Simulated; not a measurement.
# Ce2BiO2, r2SCAN: a self-consistent calculation at fixed positions

Program: an electronic-structure code (development build), plane waves with its own PAW datasets. The cell matches entry 2106025 of the Crystallography Open Database, at 0.984 times its volume per atom.

## Input

Lengths are in Å, energies in eV and positions fractional. Keys for the starting density, mixing and convergence are left out.

```yaml
crystal:
  lattice:
    - [0.0, 4.012555, 0.0]
    - [4.012555, 0.0, 0.0]
    - [2.006277, 2.006277, -6.831489]
  atoms:
    - { symbol: Ce, position: [0.344, 0.344, 0.312] }
    - { symbol: Ce, position: [0.656, 0.656, 0.688] }
    - { symbol: Bi, position: [0.0, 0.0, 0.0] }
    - { symbol: O, position: [0.25, 0.75, 0.5] }
    - { symbol: O, position: [0.75, 0.25, 0.5] }
kpoints:
  mp_grid: { grid: [5, 5, 3], shift: [0.5, 0.5, 0.5] }
magnetization:
  spin_polarized: false
scf:
  occupations: { method: methfessel_paxton, width: 0.0285 }
hamiltonian:
  pseudopotentials: { kind: paw }
  xc: r2scan
basis:
  ecutwfc: 500
```

## Result

- Free energy: -26736.1416 eV per cell, -5347.2283 eV per atom (its zero depends on the PAW datasets)
- Energy extrapolated to zero smearing: -26736.1417 eV per cell
- Valence electrons: 51
- k-points at the start of the run: 38 (the crystal's symmetry wasn't imposed)
- Spin: not polarised

Electrons near each atom are the smooth valence density's integral over a sphere (radii in Å: Ce 1.40, Bi 1.40, O 0.95). The spheres may overlap, only waves up to 11 Å⁻¹ are summed, and the values aren't ionic charges.

| Atom | Electrons |
|---|---|
| Ce 1 | 9.27 |
| Ce 2 | 9.27 |
| Bi 3 | 12.98 |
| O 4 | 5.71 |
| O 5 | 5.71 |

Long-wave Fourier components of the smooth valence density, as its integral over the cell times exp(-iG·r), in electrons:

| h k l | d, Å | Re | Im |
|---|---|---|---|
| 0 0 1 | 6.832 | -5.65 | 0.00 |
| 0 1 0 | 3.850 | 2.92 | 0.00 |
| 1 0 0 | 3.850 | 2.92 | 0.00 |
| 0 1 1 | 3.850 | 2.92 | 0.00 |
| 1 0 1 | 3.850 | 2.92 | 0.00 |
| 0 0 2 | 3.416 | 11.0 | 0.00 |
| 0 1 -1 | 3.011 | 16.9 | 0.00 |
| 1 0 -1 | 3.011 | 16.9 | 0.00 |
| 0 1 2 | 3.011 | 16.9 | 0.00 |
| 1 0 2 | 3.011 | 16.9 | 0.00 |
| 1 -1 0 | 2.837 | 6.89 | 0.00 |
| 1 1 1 | 2.837 | 6.89 | 0.00 |
| 1 1 0 | 2.620 | 12.2 | 0.00 |
| 1 -1 1 | 2.620 | 12.2 | 0.00 |

This state isn't known to be the ground state.
